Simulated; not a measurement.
# Pd4Pb2La3S, a composed functional: a self-consistent calculation at fixed positions

Program: an electronic-structure code (development build), plane waves with its own PAW datasets. The cell is a crystal's, with a point defect. It was generated, and needn't be a real material.

## Input

Lengths are in Å, energies in eV and positions fractional. Keys for the starting density, mixing and convergence are left out.

```yaml
crystal:
  lattice:
    - [8.129681, -0.029338, 0.07252]
    - [-0.029338, 7.980841, 0.018048]
    - [0.035878, 0.008929, 3.872619]
  atoms:
    - { symbol: Pd, position: [0.381642, 0.861334, 0.993407] }
    - { symbol: Pd, position: [0.134123, 0.368965, 0.99619] }
    - { symbol: Pd, position: [0.618634, 0.112859, 0.029368] }
    - { symbol: Pd, position: [0.883584, 0.605032, 0.007913] }
    - { symbol: Pb, position: [0.987064, 0.000851, 0.005376] }
    - { symbol: Pb, position: [0.508238, 0.505839, 0.989831] }
    - { symbol: La, position: [0.196206, 0.675973, 0.541008] }
    - { symbol: La, position: [0.32338, 0.202373, 0.506136] }
    - { symbol: La, position: [0.814284, 0.319296, 0.474173] }
    - { symbol: S, position: [0.67097, 0.83452, 0.49658] }
kpoints:
  mp_grid: { grid: [1, 2, 3], shift: [0, 0, 0] }
magnetization:
  spin_polarized: false
scf:
  occupations: { method: fermi_dirac, width: 0.0222 }
hamiltonian:
  pseudopotentials: { kind: paw }
  xc:
    exchange: pbe
    correlation: pbe
    exx: { coeff: 0.155, omega: 0.113 }
basis:
  ecutwfc: 420
```

## Result

The hybrid ran on the mesh above. Its free energy and density were then corrected to a 3×3×5 mesh, by adding the change that a PBE run showed between the two meshes.

- Free energy: -71381.4078 eV per cell, -7138.1408 eV per atom (its zero depends on the PAW datasets)
- Valence electrons: 139
- k-points at the start of the run: 4
- Spin: not polarised

Electrons near each atom are the smooth valence density's integral over a sphere (radii in Å: Pd 1.40, Pb 1.40, La 1.40, S 1.32). The spheres may overlap, only waves up to 11 Å⁻¹ are summed, and the values aren't ionic charges.

| Atom | Electrons |
|---|---|
| Pd 1 | 17.25 |
| Pd 2 | 17.41 |
| Pd 3 | 17.23 |
| Pd 4 | 17.20 |
| Pb 5 | 11.97 |
| Pb 6 | 12.04 |
| La 7 | 8.21 |
| La 8 | 8.22 |
| La 9 | 8.19 |
| S 10 | 4.99 |

Long-wave Fourier components of the smooth valence density, as its integral over the cell times exp(-iG·r), in electrons:

| h k l | d, Å | Re | Im |
|---|---|---|---|
| 1 0 0 | 8.129 | -1.05 | -3.41 |
| 0 1 0 | 7.981 | -3.73 | -4.02 |
| 1 -1 0 | 5.716 | -17.6 | 2.97 |
| 1 1 0 | 5.674 | -11.8 | 0.19 |
| 2 0 0 | 4.064 | 6.74 | 2.68 |
| 0 2 0 | 3.990 | 7.16 | -0.58 |
| 0 0 1 | 3.872 | 53.2 | -1.36 |
| 2 -1 0 | 3.632 | 26.4 | -4.43 |
| 2 1 0 | 3.611 | -20.9 | 2.32 |
| 1 -2 0 | 3.592 | -20.8 | 9.37 |
| 1 2 0 | 3.572 | 25.8 | 9.02 |
| 1 0 1 | 3.521 | 4.55 | 1.79 |
| 0 1 1 | 3.490 | -3.03 | 0.07 |
| 0 1 -1 | 3.477 | 2.98 | 4.48 |

This state isn't known to be the ground state.
